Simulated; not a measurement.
# C2Tm2Cd2Te6, PBE: a self-consistent calculation at fixed positions

Program: an electronic-structure code (development build), plane waves with its own PAW datasets. The cell is disordered. It was generated, and needn't be a real material.

## Input

Lengths are in Å, energies in eV and positions fractional. Keys for the starting density, mixing and convergence are left out.

```yaml
crystal:
  lattice:
    - [7.851834, -0.229331, 1.315932]
    - [-0.981456, 7.210343, 1.207837]
    - [-1.370286, 0.927226, 7.006202]
  atoms:
    - { symbol: C, position: [0.257204, 0.088415, 0.690337] }
    - { symbol: C, position: [0.981254, 0.015657, 0.603973] }
    - { symbol: Tm, position: [0.521983, 0.012205, 0.282036] }
    - { symbol: Tm, position: [0.998893, 0.090273, 0.009873] }
    - { symbol: Cd, position: [0.593621, 0.04043, 0.783207] }
    - { symbol: Cd, position: [0.146939, 0.483415, 0.192854] }
    - { symbol: Te, position: [0.745144, 0.702576, 0.654472] }
    - { symbol: Te, position: [0.11436, 0.766569, 0.451087] }
    - { symbol: Te, position: [0.366113, 0.640785, 0.800498] }
    - { symbol: Te, position: [0.742249, 0.485722, 0.109532] }
    - { symbol: Te, position: [0.484707, 0.447608, 0.457951] }
    - { symbol: Te, position: [0.878685, 0.367569, 0.543013] }
kpoints:
  mp_grid: { grid: [3, 3, 3], shift: [0.5, 0.5, 0.0] }
magnetization:
  spin_polarized: false
scf:
  occupations: { method: fermi_dirac }
  lower_state_search: "off"
hamiltonian:
  pseudopotentials: { kind: paw }
  xc: pbe
basis:
  ecutwfc: 420
```

## Result

- Free energy: -84703.6801 eV per cell, -7058.6400 eV per atom (its zero depends on the PAW datasets)
- Energy extrapolated to zero smearing: -84703.1859 eV per cell
- Valence electrons: 190
- k-points at the start of the run: 14
- Spin: not polarised

Electrons near each atom are the smooth valence density's integral over a sphere (radii in Å: C 1.06, Tm 1.40, Cd 1.40, Te 1.40). The spheres may overlap, only waves up to 11 Å⁻¹ are summed, and the values aren't ionic charges.

| Atom | Electrons |
|---|---|
| C 1 | 3.01 |
| C 2 | 3.08 |
| Tm 3 | 20.69 |
| Tm 4 | 20.68 |
| Cd 5 | 18.60 |
| Cd 6 | 18.58 |
| Te 7 | 13.94 |
| Te 8 | 13.97 |
| Te 9 | 13.92 |
| Te 10 | 13.94 |
| Te 11 | 13.94 |
| Te 12 | 13.97 |

Long-wave Fourier components of the smooth valence density, as its integral over the cell times exp(-iG·r), in electrons:

| h k l | d, Å | Re | Im |
|---|---|---|---|
| 1 0 0 | 7.894 | -4.45 | 12.6 |
| 0 1 0 | 6.953 | -4.31 | 0.73 |
| 0 0 1 | 6.843 | -10.8 | -3.34 |
| 0 1 1 | 5.868 | 2.00 | 0.03 |
| 1 -1 0 | 5.588 | -21.5 | 13.8 |
| 1 0 1 | 5.199 | -2.59 | -11.2 |
| 1 0 -1 | 5.142 | 27.7 | 7.45 |
| 1 -1 -1 | 4.951 | 19.1 | 6.89 |
| 1 1 0 | 4.912 | -0.13 | 0.14 |
| 1 1 1 | 4.500 | 11.6 | 1.04 |
| 0 1 -1 | 4.262 | 25.7 | -27.2 |
| 2 0 0 | 3.947 | 26.0 | -21.3 |
| 1 -1 1 | 3.893 | 1.15 | 38.9 |
| 2 -1 0 | 3.640 | 39.1 | 4.37 |

This state isn't known to be the ground state.
